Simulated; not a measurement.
# Rh3LaSi, revPBE: a self-consistent calculation at fixed positions

Program: an electronic-structure code (development build), plane waves with its own PAW datasets. The cell is a known structure type with other elements put in, at an estimated volume. It was generated, and needn't be a real material.

## Input

Lengths are in Å, energies in eV and positions fractional. Keys for the starting density, mixing and convergence are left out.

```yaml
crystal:
  lattice:
    - [4.350441, 0.0, 0.0]
    - [0.0, 4.350441, 0.0]
    - [0.0, 0.0, 4.350441]
  atoms:
    - { symbol: Rh, position: [0.0, 0.5, 0.5] }
    - { symbol: Rh, position: [0.5, 0.0, 0.5] }
    - { symbol: Rh, position: [0.5, 0.5, 0.0] }
    - { symbol: La, position: [0.0, 0.0, 0.0] }
    - { symbol: Si, position: [0.5, 0.5, 0.5] }
kpoints:
  mp_grid: { grid: [4, 4, 4], shift: [0.0, 0.0, 0.0] }
magnetization:
  spin_polarized: false
scf:
  occupations: { method: tetrahedron }
  lower_state_search: "off"
hamiltonian:
  pseudopotentials: { kind: paw }
  xc: revpbe
basis:
  ecutwfc: 420
```

## Result

- Free energy: -26122.1796 eV per cell, -5224.4359 eV per atom (its zero depends on the PAW datasets)
- Valence electrons: 66
- k-points at the start of the run: 10
- Spin: not polarised

Electrons near each atom are the smooth valence density's integral over a sphere (radii in Å: Rh 1.40, La 1.40, Si 1.40). The spheres may overlap, only waves up to 11 Å⁻¹ are summed, and the values aren't ionic charges.

| Atom | Electrons |
|---|---|
| Rh 1 | 16.62 |
| Rh 2 | 16.62 |
| Rh 3 | 16.62 |
| La 4 | 8.31 |
| Si 5 | 5.43 |

Long-wave Fourier components of the smooth valence density, as its integral over the cell times exp(-iG·r), in electrons:

| h k l | d, Å | Re | Im |
|---|---|---|---|
| 0 0 1 | 4.350 | -9.18 | 0.00 |
| 0 1 0 | 4.350 | -9.18 | 0.00 |
| 1 0 0 | 4.350 | -9.18 | 0.00 |
| 0 1 1 | 3.076 | -5.65 | 0.00 |
| 0 1 -1 | 3.076 | -5.65 | 0.00 |
| 1 0 1 | 3.076 | -5.65 | 0.00 |
| 1 0 -1 | 3.076 | -5.65 | 0.00 |
| 1 1 0 | 3.076 | -5.65 | 0.00 |
| 1 -1 0 | 3.076 | -5.65 | 0.00 |
| 1 1 1 | 2.512 | 29.3 | 0.00 |
| 1 1 -1 | 2.512 | 29.3 | 0.00 |
| 1 -1 1 | 2.512 | 29.3 | 0.00 |
| 1 -1 -1 | 2.512 | 29.3 | 0.00 |
| 0 0 2 | 2.175 | 24.7 | 0.00 |

This state isn't known to be the ground state.
